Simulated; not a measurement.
# TaN2O4, PBE: a self-consistent calculation at fixed positions

Program: an electronic-structure code (development build), plane waves with its own PAW datasets. The system is an isolated atom, molecule or cluster in a periodic box.

## Input

Lengths are in Å, energies in eV and positions fractional. Keys for the starting density, mixing and convergence are left out.

```yaml
crystal:
  lattice:
    - [12.316751, 0.0, 0.0]
    - [0.0, 12.316751, 0.0]
    - [0.0, 0.0, 12.316751]
  atoms:
    - { symbol: Ta, position: [0.5, 0.5, 0.5] }
    - { symbol: "N", position: [0.667370327, 0.5, 0.5] }
    - { symbol: "N", position: [0.5, 0.667370327, 0.5] }
    - { symbol: O, position: [0.339119187, 0.5, 0.5] }
    - { symbol: O, position: [0.5, 0.339119187, 0.5] }
    - { symbol: O, position: [0.5, 0.5, 0.660880813] }
    - { symbol: O, position: [0.5, 0.5, 0.339119187] }
kpoints:
  mp_grid: { grid: [1, 1, 1], shift: [0.0, 0.0, 0.0] }
magnetization:
  spin_polarized: false
scf:
  occupations: { method: methfessel_paxton, width: 0.0128 }
  lower_state_search: "off"
hamiltonian:
  pseudopotentials: { kind: paw }
  xc: pbe
total_charge: 1
basis:
  ecutwfc: 420
```

## Result

- Free energy: -12939.7496 eV per cell, -1848.5357 eV per atom (its zero depends on the PAW datasets)
- Energy extrapolated to zero smearing: -12939.7477 eV per cell
- Valence electrons: 46
- k-points at the start of the run: 1
- Spin: not polarised

Electrons near each atom are the smooth valence density's integral over a sphere (radii in Å: Ta 1.40, N 1.02, O 0.95). The spheres may overlap, only waves up to 11 Å⁻¹ are summed, and the values aren't ionic charges.

| Atom | Electrons |
|---|---|
| Ta 1 | 11.87 |
| N 2 | 4.13 |
| N 3 | 4.13 |
| O 4 | 5.25 |
| O 5 | 5.25 |
| O 6 | 5.26 |
| O 7 | 5.26 |

Long-wave Fourier components of the smooth valence density, as its integral over the cell times exp(-iG·r), in electrons:

| h k l | d, Å | Re | Im |
|---|---|---|---|
| 0 0 1 | 12.317 | -39.2 | 0.00 |
| 0 1 0 | 12.317 | -39.6 | -0.89 |
| 1 0 0 | 12.317 | -39.6 | -0.89 |
| 0 1 1 | 8.709 | 33.1 | 0.90 |
| 0 1 -1 | 8.709 | 33.1 | 0.90 |
| 1 0 1 | 8.709 | 33.1 | 0.90 |
| 1 0 -1 | 8.709 | 33.1 | 0.90 |
| 1 1 0 | 8.709 | 33.5 | 1.80 |
| 1 -1 0 | 8.709 | 33.5 | 0.00 |
| 1 1 1 | 7.111 | -27.2 | -1.81 |
| 1 1 -1 | 7.111 | -27.2 | -1.81 |
| 1 -1 1 | 7.111 | -27.2 | 0.00 |
| 1 -1 -1 | 7.111 | -27.2 | 0.00 |
| 0 0 2 | 6.158 | 25.2 | 0.00 |

This state isn't known to be the ground state.
